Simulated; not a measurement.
# Rb2Cl6Mo, PBE: a self-consistent calculation at fixed positions

Program: an electronic-structure code (development build), plane waves with its own PAW datasets. The cell is a known structure type with other elements put in, at an estimated volume. It was generated, and needn't be a real material.

## Input

Lengths are in Å, energies in eV and positions fractional. Keys for the starting density, mixing and convergence are left out.

```yaml
crystal:
  lattice:
    - [0.0, 5.153744, 5.153744]
    - [5.153744, 0.0, 5.153744]
    - [5.153744, 5.153744, 0.0]
  atoms:
    - { symbol: Rb, position: [0.25, 0.25, 0.25] }
    - { symbol: Rb, position: [0.75, 0.75, 0.75] }
    - { symbol: Cl, position: [0.7698, 0.2302, 0.2302] }
    - { symbol: Cl, position: [0.2302, 0.7698, 0.2302] }
    - { symbol: Cl, position: [0.2302, 0.7698, 0.7698] }
    - { symbol: Cl, position: [0.7698, 0.2302, 0.7698] }
    - { symbol: Cl, position: [0.2302, 0.2302, 0.7698] }
    - { symbol: Cl, position: [0.7698, 0.7698, 0.2302] }
    - { symbol: Mo, position: [0.0, 0.0, 0.0] }
kpoints:
  mp_grid: { grid: [3, 3, 3], shift: [0.0, 0.0, 0.0] }
magnetization:
  spin_polarized: false
scf:
  occupations: { method: fermi_dirac }
  lower_state_search: "off"
hamiltonian:
  pseudopotentials: { kind: paw }
  xc: pbe
basis:
  ecutwfc: 420
```

## Result

- Free energy: -17980.3217 eV per cell, -1997.8135 eV per atom (its zero depends on the PAW datasets)
- Energy extrapolated to zero smearing: -17980.1569 eV per cell
- Valence electrons: 74
- k-points at the start of the run: 4
- Spin: not polarised

Electrons near each atom are the smooth valence density's integral over a sphere (radii in Å: Rb 1.40, Cl 1.28, Mo 1.40). The spheres may overlap, only waves up to 11 Å⁻¹ are summed, and the values aren't ionic charges.

| Atom | Electrons |
|---|---|
| Rb 1 | 7.43 |
| Rb 2 | 7.43 |
| Cl 3 | 6.24 |
| Cl 4 | 6.24 |
| Cl 5 | 6.24 |
| Cl 6 | 6.24 |
| Cl 7 | 6.24 |
| Cl 8 | 6.24 |
| Mo 9 | 12.64 |

Long-wave Fourier components of the smooth valence density, as its integral over the cell times exp(-iG·r), in electrons:

| h k l | d, Å | Re | Im |
|---|---|---|---|
| 0 0 1 | 5.951 | 16.0 | 0.00 |
| 0 1 0 | 5.951 | 16.0 | 0.00 |
| 1 0 0 | 5.951 | 16.0 | 0.00 |
| 1 1 1 | 5.951 | 16.0 | 0.00 |
| 0 1 1 | 5.154 | 9.42 | 0.00 |
| 1 0 1 | 5.154 | 9.42 | 0.00 |
| 1 1 0 | 5.154 | 9.42 | 0.00 |
| 0 1 -1 | 3.644 | 10.9 | 0.00 |
| 1 0 -1 | 3.644 | 10.9 | 0.00 |
| 1 1 2 | 3.644 | 10.9 | 0.00 |
| 1 2 1 | 3.644 | 10.9 | 0.00 |
| 1 -1 0 | 3.644 | 10.9 | 0.00 |
| 2 1 1 | 3.644 | 10.9 | 0.00 |
| 0 1 2 | 3.108 | 6.96 | 0.00 |

This state isn't known to be the ground state.
